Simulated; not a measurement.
# H3CaNi, PBE +U: a self-consistent calculation at fixed positions

Program: an electronic-structure code (development build), plane waves with its own PAW datasets. The cell matches entry 1528847 of the Crystallography Open Database, at 1.031 times its volume per atom.

## Input

Lengths are in Å, energies in eV and positions fractional. Keys for the starting density, mixing and convergence are left out.

```yaml
crystal:
  lattice:
    - [3.58776, 0.0, 0.0]
    - [0.0, 3.58776, 0.0]
    - [0.0, 0.0, 3.58776]
  atoms:
    - { symbol: H, position: [0.5, 0.0, 0.0] }
    - { symbol: H, position: [0.0, 0.5, 0.0] }
    - { symbol: H, position: [0.0, 0.0, 0.5] }
    - { symbol: Ca, position: [0.5, 0.5, 0.5] }
    - { symbol: Ni, position: [0.0, 0.0, 0.0] }
kpoints:
  mp_grid: { grid: [5, 5, 5], shift: [0.0, 0.0, 0.0] }
magnetization:
  spin_polarized: false
scf:
  occupations: { method: fermi_dirac }
  lower_state_search: "off"
hamiltonian:
  pseudopotentials: { kind: paw }
  xc: pbe
  hubbard:
    projectors: all-electron-ortho-atomic
    sites: [{ species: Ni, l: d, u: 3.68, j: 0.71 }]
basis:
  ecutwfc: 420
```

## Result

- Free energy: -7705.1500 eV per cell, -1541.0300 eV per atom (its zero depends on the PAW datasets)
- Energy extrapolated to zero smearing: -7705.1215 eV per cell
- Valence electrons: 31
- k-points at the start of the run: 10
- Spin: not polarised

Electrons near each atom are the smooth valence density's integral over a sphere (radii in Å: H 0.66, Ca 1.40, Ni 1.38). The spheres may overlap, only waves up to 11 Å⁻¹ are summed, and the values aren't ionic charges.

| Atom | Electrons |
|---|---|
| H 1 | 0.67 |
| H 2 | 0.67 |
| H 3 | 0.67 |
| Ca 4 | 8.55 |
| Ni 5 | 17.87 |

Eigenvalues of the Hubbard occupation matrices (for one spin):

- Ni 5 3d: 0.84 0.84 0.95 0.95 0.95

Long-wave Fourier components of the smooth valence density, as its integral over the cell times exp(-iG·r), in electrons:

| h k l | d, Å | Re | Im |
|---|---|---|---|
| 0 0 1 | 3.588 | 9.11 | 0.00 |
| 0 1 0 | 3.588 | 9.11 | 0.00 |
| 1 0 0 | 3.588 | 9.11 | 0.00 |
| 0 1 1 | 2.537 | 16.7 | 0.00 |
| 0 1 -1 | 2.537 | 16.7 | 0.00 |
| 1 0 1 | 2.537 | 16.7 | 0.00 |
| 1 0 -1 | 2.537 | 16.7 | 0.00 |
| 1 1 0 | 2.537 | 16.7 | 0.00 |
| 1 -1 0 | 2.537 | 16.7 | 0.00 |
| 1 1 1 | 2.071 | 5.62 | 0.00 |
| 1 1 -1 | 2.071 | 5.62 | 0.00 |
| 1 -1 1 | 2.071 | 5.62 | 0.00 |
| 1 -1 -1 | 2.071 | 5.62 | 0.00 |
| 0 0 2 | 1.794 | 13.6 | 0.00 |

This state isn't known to be the ground state.
